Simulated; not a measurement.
# YN6LiCs2, a composed functional: a self-consistent calculation at fixed positions

Program: an electronic-structure code (development build), plane waves with its own PAW datasets. The cell is a known structure type with other elements put in, at an estimated volume. It was generated, and needn't be a real material.

## Input

Lengths are in Å, energies in eV and positions fractional. Keys for the starting density, mixing and convergence are left out.

```yaml
crystal:
  lattice:
    - [0.0, 4.569478, 4.569478]
    - [4.569478, 0.0, 4.569478]
    - [4.569478, 4.569478, 0.0]
  atoms:
    - { symbol: "Y", position: [0.0, 0.0, 0.0] }
    - { symbol: "N", position: [0.74954, 0.25046, 0.25046] }
    - { symbol: "N", position: [0.25046, 0.74954, 0.25046] }
    - { symbol: "N", position: [0.25046, 0.74954, 0.74954] }
    - { symbol: "N", position: [0.74954, 0.25046, 0.74954] }
    - { symbol: "N", position: [0.25046, 0.25046, 0.74954] }
    - { symbol: "N", position: [0.74954, 0.74954, 0.25046] }
    - { symbol: Li, position: [0.5, 0.5, 0.5] }
    - { symbol: Cs, position: [0.25, 0.25, 0.25] }
    - { symbol: Cs, position: [0.75, 0.75, 0.75] }
kpoints:
  mp_grid: { grid: [4, 4, 4], shift: [0.0, 0.0, 0.0] }
magnetization:
  spin_polarized: false
scf:
  occupations: { method: fermi_dirac }
  lower_state_search: "off"
hamiltonian:
  pseudopotentials: { kind: paw }
  xc:
    exchange: { pbe: { weight: 1.0, kappa: 0.676, mu: 0.1434 } }
    correlation: pbesol
basis:
  ecutwfc: 420
```

## Result

- Free energy: -17480.6803 eV per cell, -1748.0680 eV per atom (its zero depends on the PAW datasets)
- Energy extrapolated to zero smearing: -17480.4195 eV per cell
- Valence electrons: 62
- k-points at the start of the run: 8
- Spin: not polarised

Electrons near each atom are the smooth valence density's integral over a sphere (radii in Å: Y 1.40, N 1.02, Li 1.40, Cs 1.40). The spheres may overlap, only waves up to 11 Å⁻¹ are summed, and the values aren't ionic charges.

| Atom | Electrons |
|---|---|
| Y 1 | 9.27 |
| N 2 | 4.29 |
| N 3 | 4.29 |
| N 4 | 4.29 |
| N 5 | 4.29 |
| N 6 | 4.29 |
| N 7 | 4.29 |
| Li 8 | 2.88 |
| Cs 9 | 6.70 |
| Cs 10 | 6.70 |

Long-wave Fourier components of the smooth valence density, as its integral over the cell times exp(-iG·r), in electrons:

| h k l | d, Å | Re | Im |
|---|---|---|---|
| 0 1 0 | 5.276 | 5.75 | 0.00 |
| 1 0 0 | 5.276 | 5.75 | 0.00 |
| 1 1 1 | 5.276 | 5.75 | 0.00 |
| 0 0 1 | 5.276 | 5.75 | 0.00 |
| 0 1 1 | 4.569 | 7.51 | 0.00 |
| 1 0 1 | 4.569 | 7.51 | 0.00 |
| 1 1 0 | 4.569 | 7.51 | 0.00 |
| 1 2 1 | 3.231 | 7.63 | 0.00 |
| 1 -1 0 | 3.231 | 7.63 | 0.00 |
| 2 1 1 | 3.231 | 7.63 | 0.00 |
| 0 1 -1 | 3.231 | 7.63 | 0.00 |
| 1 0 -1 | 3.231 | 7.63 | 0.00 |
| 1 1 2 | 3.231 | 7.63 | 0.00 |
| 0 2 1 | 2.756 | 3.04 | 0.00 |

This state isn't known to be the ground state.
